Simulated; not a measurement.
# Ba4S8Cd4, r2SCAN: a self-consistent calculation at fixed positions

Program: an electronic-structure code (development build), plane waves with its own PAW datasets. The cell is a known structure type with other elements put in, at an estimated volume. It was generated, and needn't be a real material.

## Input

Lengths are in Å, energies in eV and positions fractional. Keys for the starting density, mixing and convergence are left out.

```yaml
crystal:
  lattice:
    - [3.997582, 0.0, 0.0]
    - [0.0, 6.736909, 0.0]
    - [0.0, 0.0, 13.052215]
  atoms:
    - { symbol: Ba, position: [0.25, 0.1046, 0.1424] }
    - { symbol: Ba, position: [0.75, 0.3954, 0.6424] }
    - { symbol: Ba, position: [0.75, 0.8954, 0.8576] }
    - { symbol: Ba, position: [0.25, 0.6046, 0.3576] }
    - { symbol: S, position: [0.25, 0.236, 0.47] }
    - { symbol: S, position: [0.75, 0.264, 0.97] }
    - { symbol: S, position: [0.75, 0.764, 0.53] }
    - { symbol: S, position: [0.25, 0.736, 0.03] }
    - { symbol: S, position: [0.25, 0.651, 0.748] }
    - { symbol: S, position: [0.75, 0.849, 0.248] }
    - { symbol: S, position: [0.75, 0.349, 0.252] }
    - { symbol: S, position: [0.25, 0.151, 0.752] }
    - { symbol: Cd, position: [0.25, 0.9041, 0.6074] }
    - { symbol: Cd, position: [0.75, 0.5959, 0.1074] }
    - { symbol: Cd, position: [0.75, 0.0959, 0.3926] }
    - { symbol: Cd, position: [0.25, 0.4041, 0.8926] }
kpoints:
  mp_grid: { grid: [5, 3, 2], shift: [0.5, 0.5, 0.5] }
magnetization:
  spin_polarized: false
scf:
  occupations: { method: cold, width: 0.2644 }
  lower_state_search: "off"
hamiltonian:
  pseudopotentials: { kind: paw }
  xc: r2scan
basis:
  ecutwfc: 500
```

## Result

- Free energy: -64199.2081 eV per cell, -4012.4505 eV per atom (its zero depends on the PAW datasets)
- Energy extrapolated to zero smearing: -64199.2081 eV per cell
- Valence electrons: 168
- k-points at the start of the run: 6
- Spin: not polarised

Electrons near each atom are the smooth valence density's integral over a sphere (radii in Å: Ba 1.40, S 1.32, Cd 1.40). The spheres may overlap, only waves up to 11 Å⁻¹ are summed, and the values aren't ionic charges.

| Atom | Electrons |
|---|---|
| Ba 1 | 7.47 |
| Ba 2 | 7.47 |
| Ba 3 | 7.47 |
| Ba 4 | 7.47 |
| S 5 | 5.52 |
| S 6 | 5.52 |
| S 7 | 5.52 |
| S 8 | 5.52 |
| S 9 | 5.56 |
| S 10 | 5.56 |
| S 11 | 5.56 |
| S 12 | 5.56 |
| Cd 13 | 18.91 |
| Cd 14 | 18.91 |
| Cd 15 | 18.91 |
| Cd 16 | 18.91 |

Long-wave Fourier components of the smooth valence density, as its integral over the cell times exp(-iG·r), in electrons:

| h k l | d, Å | Re | Im |
|---|---|---|---|
| 0 0 2 | 6.526 | 7.54 | 0.00 |
| 0 1 1 | 5.987 | -32.8 | 0.00 |
| 0 1 -1 | 5.987 | -32.8 | 0.00 |
| 0 1 2 | 4.687 | 28.9 | 0.00 |
| 0 1 -2 | 4.687 | -28.9 | 0.00 |
| 1 0 1 | 3.822 | 35.2 | 0.00 |
| 1 0 -1 | 3.822 | -35.2 | 0.00 |
| 0 1 3 | 3.655 | 6.85 | 0.00 |
| 0 1 -3 | 3.655 | 6.85 | 0.00 |
| 0 2 0 | 3.369 | 7.88 | 0.00 |
| 1 1 1 | 3.325 | -19.2 | 0.00 |
| 1 1 -1 | 3.325 | -19.2 | 0.00 |
| 1 -1 1 | 3.325 | 19.2 | 0.00 |
| 1 -1 -1 | 3.325 | 19.2 | 0.00 |

This state isn't known to be the ground state.
